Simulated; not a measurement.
# In4Se4, a composed functional: a self-consistent calculation at fixed positions

Program: an electronic-structure code (development build), plane waves with its own PAW datasets. The cell is a known structure type with other elements put in, at an estimated volume. It was generated, and needn't be a real material.

## Input

Lengths are in Å, energies in eV and positions fractional. Keys for the starting density, mixing and convergence are left out.

```yaml
crystal:
  lattice:
    - [4.056483, 0.0, 0.0]
    - [0.0, 11.306069, 0.0]
    - [-0.062176, 0.0, 4.04803]
  atoms:
    - { symbol: In, position: [0.055, 0.1191, 0.962] }
    - { symbol: In, position: [0.445, 0.6191, 0.538] }
    - { symbol: In, position: [0.945, 0.8809, 0.038] }
    - { symbol: In, position: [0.555, 0.3809, 0.462] }
    - { symbol: Se, position: [0.019, 0.359, 0.999] }
    - { symbol: Se, position: [0.481, 0.859, 0.501] }
    - { symbol: Se, position: [0.981, 0.641, 0.001] }
    - { symbol: Se, position: [0.519, 0.141, 0.499] }
kpoints:
  mp_grid: { grid: [5, 2, 5], shift: [0.0, 0.5, 0.5] }
magnetization:
  spin_polarized: false
scf:
  occupations: { method: fermi_dirac }
  lower_state_search: "off"
hamiltonian:
  pseudopotentials: { kind: paw }
  xc: { exchange: rpw86, correlation: vwn5 }
basis:
  ecutwfc: 420
```

## Result

- Free energy: -44976.5555 eV per cell, -5622.0694 eV per atom (its zero depends on the PAW datasets)
- Energy extrapolated to zero smearing: -44976.5358 eV per cell
- Valence electrons: 116
- k-points at the start of the run: 13
- Spin: not polarised

Electrons near each atom are the smooth valence density's integral over a sphere (radii in Å: In 1.40, Se 1.40). The spheres may overlap, only waves up to 11 Å⁻¹ are summed, and the values aren't ionic charges.

| Atom | Electrons |
|---|---|
| In 1 | 11.49 |
| In 2 | 11.49 |
| In 3 | 11.49 |
| In 4 | 11.49 |
| Se 5 | 15.13 |
| Se 6 | 15.13 |
| Se 7 | 15.13 |
| Se 8 | 15.13 |

Long-wave Fourier components of the smooth valence density, as its integral over the cell times exp(-iG·r), in electrons:

| h k l | d, Å | Re | Im |
|---|---|---|---|
| 0 2 0 | 5.653 | -8.06 | 0.00 |
| 1 1 0 | 3.818 | -6.43 | 0.00 |
| 1 -1 0 | 3.818 | -6.43 | 0.00 |
| 0 1 1 | 3.811 | -5.85 | 0.00 |
| 0 1 -1 | 3.811 | -5.85 | 0.00 |
| 1 2 0 | 3.296 | -5.60 | 0.00 |
| 1 -2 0 | 3.296 | 5.60 | 0.00 |
| 0 2 1 | 3.291 | 7.40 | 0.00 |
| 0 2 -1 | 3.291 | -7.40 | 0.00 |
| 1 0 -1 | 2.888 | 67.0 | 0.00 |
| 1 0 1 | 2.844 | 70.8 | 0.00 |
| 0 4 0 | 2.826 | -67.0 | 0.00 |
| 1 1 -1 | 2.798 | -14.7 | 0.00 |
| 1 -1 -1 | 2.798 | 14.7 | 0.00 |

This state isn't known to be the ground state.
